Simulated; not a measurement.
# ScCu, PBE: a self-consistent calculation at fixed positions

Program: an electronic-structure code (development build), plane waves with its own PAW datasets. The cell matches entry 1523972 of the Crystallography Open Database, at 1.001 times its volume per atom.

## Input

Lengths are in Å, energies in eV and positions fractional. Keys for the starting density, mixing and convergence are left out.

```yaml
crystal:
  lattice:
    - [3.257164, 0.0, 0.0]
    - [0.0, 3.257164, 0.0]
    - [0.0, 0.0, 3.257164]
  atoms:
    - { symbol: Sc, position: [0.5, 0.5, 0.5] }
    - { symbol: Cu, position: [0.0, 0.0, 0.0] }
kpoints:
  mp_grid: { grid: [6, 6, 6], shift: [0.5, 0.5, 0.5] }
magnetization:
  spin_polarized: false
scf:
  occupations: { method: fermi_dirac, width: 0.0182 }
  lower_state_search: "off"
hamiltonian:
  pseudopotentials: { kind: paw }
  xc: pbe
basis:
  ecutwfc: 420
```

## Result

- Free energy: -8761.5370 eV per cell, -4380.7685 eV per atom (its zero depends on the PAW datasets)
- Energy extrapolated to zero smearing: -8761.5344 eV per cell
- Valence electrons: 30
- k-points at the start of the run: 10
- Spin: not polarised

Electrons near each atom are the smooth valence density's integral over a sphere (radii in Å: Sc 1.40, Cu 1.40). The spheres may overlap, only waves up to 11 Å⁻¹ are summed, and the values aren't ionic charges.

| Atom | Electrons |
|---|---|
| Sc 1 | 9.56 |
| Cu 2 | 18.50 |

Long-wave Fourier components of the smooth valence density, as its integral over the cell times exp(-iG·r), in electrons:

| h k l | d, Å | Re | Im |
|---|---|---|---|
| 0 0 1 | 3.257 | 8.39 | 0.00 |
| 0 1 0 | 3.257 | 8.39 | 0.00 |
| 1 0 0 | 3.257 | 8.39 | 0.00 |
| 0 1 1 | 2.303 | 17.4 | 0.00 |
| 0 1 -1 | 2.303 | 17.4 | 0.00 |
| 1 0 1 | 2.303 | 17.4 | 0.00 |
| 1 0 -1 | 2.303 | 17.4 | 0.00 |
| 1 1 0 | 2.303 | 17.4 | 0.00 |
| 1 -1 0 | 2.303 | 17.4 | 0.00 |
| 1 1 1 | 1.881 | 6.93 | 0.00 |
| 1 1 -1 | 1.881 | 6.93 | 0.00 |
| 1 -1 1 | 1.881 | 6.93 | 0.00 |
| 1 -1 -1 | 1.881 | 6.93 | 0.00 |
| 0 0 2 | 1.629 | 12.3 | 0.00 |

This state isn't known to be the ground state.
